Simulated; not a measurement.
# Cd2Br2Se2, PBE: a self-consistent calculation at fixed positions

Program: an electronic-structure code (development build), plane waves with its own PAW datasets. The cell is a known structure type with other elements put in, at an estimated volume. It was generated, and needn't be a real material.

## Input

Lengths are in Å, energies in eV and positions fractional. Keys for the starting density, mixing and convergence are left out.

```yaml
crystal:
  lattice:
    - [6.299838, 0.0, 0.0]
    - [0.0, 4.317867, 0.0]
    - [-0.204669, 0.0, 8.815375]
  atoms:
    - { symbol: Cd, position: [0.049, 0.25, 0.202] }
    - { symbol: Cd, position: [0.951, 0.75, 0.798] }
    - { symbol: Br, position: [0.737, 0.25, 0.027] }
    - { symbol: Br, position: [0.263, 0.75, 0.973] }
    - { symbol: Se, position: [0.351, 0.25, 0.364] }
    - { symbol: Se, position: [0.649, 0.75, 0.636] }
kpoints:
  mp_grid: { grid: [3, 4, 2], shift: [0.5, 0.0, 0.0] }
magnetization:
  spin_polarized: false
scf:
  occupations: { method: fermi_dirac }
  lower_state_search: "off"
hamiltonian:
  pseudopotentials: { kind: paw }
  xc: pbe
basis:
  ecutwfc: 420
```

## Result

- Free energy: -33013.4905 eV per cell, -5502.2484 eV per atom (its zero depends on the PAW datasets)
- Energy extrapolated to zero smearing: -33013.3600 eV per cell
- Valence electrons: 86
- k-points at the start of the run: 12
- Spin: not polarised

Electrons near each atom are the smooth valence density's integral over a sphere (radii in Å: Cd 1.40, Br 1.40, Se 1.40). The spheres may overlap, only waves up to 11 Å⁻¹ are summed, and the values aren't ionic charges.

| Atom | Electrons |
|---|---|
| Cd 1 | 18.77 |
| Cd 2 | 18.77 |
| Br 3 | 6.06 |
| Br 4 | 6.06 |
| Se 5 | 14.79 |
| Se 6 | 14.79 |

Long-wave Fourier components of the smooth valence density, as its integral over the cell times exp(-iG·r), in electrons:

| h k l | d, Å | Re | Im |
|---|---|---|---|
| 0 0 1 | 8.815 | 3.73 | 0.00 |
| 1 0 0 | 6.298 | 15.9 | 0.00 |
| 1 0 -1 | 5.182 | 44.6 | 0.00 |
| 1 0 1 | 5.069 | -5.39 | 0.00 |
| 0 0 2 | 4.408 | -21.5 | 0.00 |
| 0 1 1 | 3.878 | -49.7 | 0.00 |
| 0 1 -1 | 3.878 | 49.7 | 0.00 |
| 1 0 -2 | 3.651 | -38.8 | 0.00 |
| 1 0 2 | 3.572 | -5.05 | 0.00 |
| 1 1 0 | 3.561 | -20.9 | 0.00 |
| 1 -1 0 | 3.561 | 20.9 | 0.00 |
| 1 1 -1 | 3.317 | 31.9 | 0.00 |
| 1 -1 -1 | 3.317 | -31.9 | 0.00 |
| 1 1 1 | 3.287 | 0.52 | 0.00 |

This state isn't known to be the ground state.
